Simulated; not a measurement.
# Zn3Ta, a composed functional: a self-consistent calculation at fixed positions

Program: an electronic-structure code (development build), plane waves with its own PAW datasets. The cell is a known structure type with other elements put in, at an estimated volume. It was generated, and needn't be a real material.

## Input

Lengths are in Å, energies in eV and positions fractional. Keys for the starting density, mixing and convergence are left out.

```yaml
crystal:
  lattice:
    - [3.92478, 0.0, 0.0]
    - [0.0, 3.92478, 0.0]
    - [0.0, 0.0, 3.92478]
  atoms:
    - { symbol: Zn, position: [0.0, 0.5, 0.5] }
    - { symbol: Zn, position: [0.5, 0.0, 0.5] }
    - { symbol: Zn, position: [0.5, 0.5, 0.0] }
    - { symbol: Ta, position: [0.0, 0.0, 0.0] }
kpoints:
  mp_grid: { grid: [3, 3, 3], shift: [0, 0, 0] }
magnetization:
  spin_polarized: false
scf:
  occupations: { method: fermi_dirac }
hamiltonian:
  pseudopotentials: { kind: paw }
  xc: { preset: r2scan0, exx: 0.392 }
basis:
  ecutwfc: 500
```

## Result

The hybrid ran on the mesh above. Its free energy and density were then corrected to a 5×5×5 mesh, by adding the change that an r2SCAN run showed between the two meshes.

- Free energy: -19907.9080 eV per cell, -4976.9770 eV per atom (its zero depends on the PAW datasets)
- Valence electrons: 49
- k-points at the start of the run: 4
- Spin: not polarised

Electrons near each atom are the smooth valence density's integral over a sphere (radii in Å: Zn 1.40, Ta 1.40). The spheres may overlap, only waves up to 11 Å⁻¹ are summed, and the values aren't ionic charges.

| Atom | Electrons |
|---|---|
| Zn 1 | 11.53 |
| Zn 2 | 11.53 |
| Zn 3 | 11.53 |
| Ta 4 | 10.99 |

Long-wave Fourier components of the smooth valence density, as its integral over the cell times exp(-iG·r), in electrons:

| h k l | d, Å | Re | Im |
|---|---|---|---|
| 0 0 1 | 3.925 | -1.13 | 0.00 |
| 0 1 0 | 3.925 | -1.13 | 0.00 |
| 1 0 0 | 3.925 | -1.13 | 0.00 |
| 0 1 1 | 2.775 | -2.37 | 0.00 |
| 0 1 -1 | 2.775 | -2.37 | 0.00 |
| 1 0 1 | 2.775 | -2.37 | 0.00 |
| 1 0 -1 | 2.775 | -2.37 | 0.00 |
| 1 1 0 | 2.775 | -2.37 | 0.00 |
| 1 -1 0 | 2.775 | -2.37 | 0.00 |
| 1 1 1 | 2.266 | 25.4 | 0.00 |
| 1 1 -1 | 2.266 | 25.4 | 0.00 |
| 1 -1 1 | 2.266 | 25.4 | 0.00 |
| 1 -1 -1 | 2.266 | 25.4 | 0.00 |
| 0 0 2 | 1.962 | 22.2 | 0.00 |

This state isn't known to be the ground state.
